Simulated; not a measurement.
# Sc4Pt6Si4, PBE: a self-consistent calculation at fixed positions

Program: an electronic-structure code (development build), plane waves with its own PAW datasets. The cell is strained, with displaced atoms. It was generated, and needn't be a real material.

## Input

Lengths are in Å, energies in eV and positions fractional. Keys for the starting density, mixing and convergence are left out.

```yaml
crystal:
  lattice:
    - [6.168466, -0.01123, 0.150847]
    - [-0.015355, 9.206256, -0.355026]
    - [0.09581, -0.164926, 3.801744]
  atoms:
    - { symbol: Sc, position: [0.388869, 0.17433, 0.007035] }
    - { symbol: Sc, position: [0.604589, 0.834457, 0.998863] }
    - { symbol: Sc, position: [0.895807, 0.333683, 0.009042] }
    - { symbol: Sc, position: [0.104813, 0.676454, 0.016805] }
    - { symbol: Pt, position: [0.192078, 0.414096, 0.498943] }
    - { symbol: Pt, position: [0.818691, 0.583642, 0.49728] }
    - { symbol: Pt, position: [0.687012, 0.086989, 0.508972] }
    - { symbol: Pt, position: [0.311512, 0.908555, 0.480105] }
    - { symbol: Pt, position: [0.003689, 0.000891, 0.993758] }
    - { symbol: Pt, position: [0.500875, 0.497323, 0.991393] }
    - { symbol: Si, position: [0.074344, 0.146679, 0.490338] }
    - { symbol: Si, position: [0.930389, 0.848981, 0.509286] }
    - { symbol: Si, position: [0.57165, 0.353927, 0.506591] }
    - { symbol: Si, position: [0.419064, 0.646133, 0.496872] }
kpoints:
  mp_grid: { grid: [3, 2, 5], shift: [0.0, 0.5, 0.0] }
magnetization:
  spin_polarized: false
scf:
  occupations: { method: fermi_dirac }
  lower_state_search: "off"
hamiltonian:
  pseudopotentials: { kind: paw }
  xc: pbe
basis:
  ecutwfc: 420
```

## Result

- Free energy: -86238.4691 eV per cell, -6159.8906 eV per atom (its zero depends on the PAW datasets)
- Energy extrapolated to zero smearing: -86238.4331 eV per cell
- Valence electrons: 168
- k-points at the start of the run: 15
- Spin: not polarised

Electrons near each atom are the smooth valence density's integral over a sphere (radii in Å: Sc 1.40, Pt 1.40, Si 1.40). The spheres may overlap, only waves up to 11 Å⁻¹ are summed, and the values aren't ionic charges.

| Atom | Electrons |
|---|---|
| Sc 1 | 9.76 |
| Sc 2 | 9.75 |
| Sc 3 | 9.74 |
| Sc 4 | 9.80 |
| Pt 5 | 17.24 |
| Pt 6 | 17.19 |
| Pt 7 | 17.17 |
| Pt 8 | 17.24 |
| Pt 9 | 17.50 |
| Pt 10 | 17.52 |
| Si 11 | 4.07 |
| Si 12 | 4.09 |
| Si 13 | 4.19 |
| Si 14 | 4.01 |

Long-wave Fourier components of the smooth valence density, as its integral over the cell times exp(-iG·r), in electrons:

| h k l | d, Å | Re | Im |
|---|---|---|---|
| 0 1 0 | 9.182 | -0.43 | -0.09 |
| 1 0 0 | 6.163 | 0.51 | -1.31 |
| 1 -1 0 | 5.118 | 1.91 | -0.99 |
| 1 1 0 | 5.116 | 3.06 | 0.65 |
| 0 2 0 | 4.591 | 34.2 | 1.91 |
| 0 0 1 | 3.789 | -2.91 | -1.48 |
| 1 -2 0 | 3.682 | -23.3 | 2.92 |
| 1 2 0 | 3.681 | 23.7 | 0.20 |
| 0 1 -1 | 3.608 | -0.58 | -0.17 |
| 0 1 1 | 3.406 | 1.82 | -0.61 |
| 1 0 1 | 3.301 | -2.49 | -0.77 |
| 1 -1 1 | 3.180 | 24.3 | 1.89 |
| 1 0 -1 | 3.159 | 2.28 | 0.64 |
| 2 0 0 | 3.081 | -0.14 | 0.40 |

This state isn't known to be the ground state.
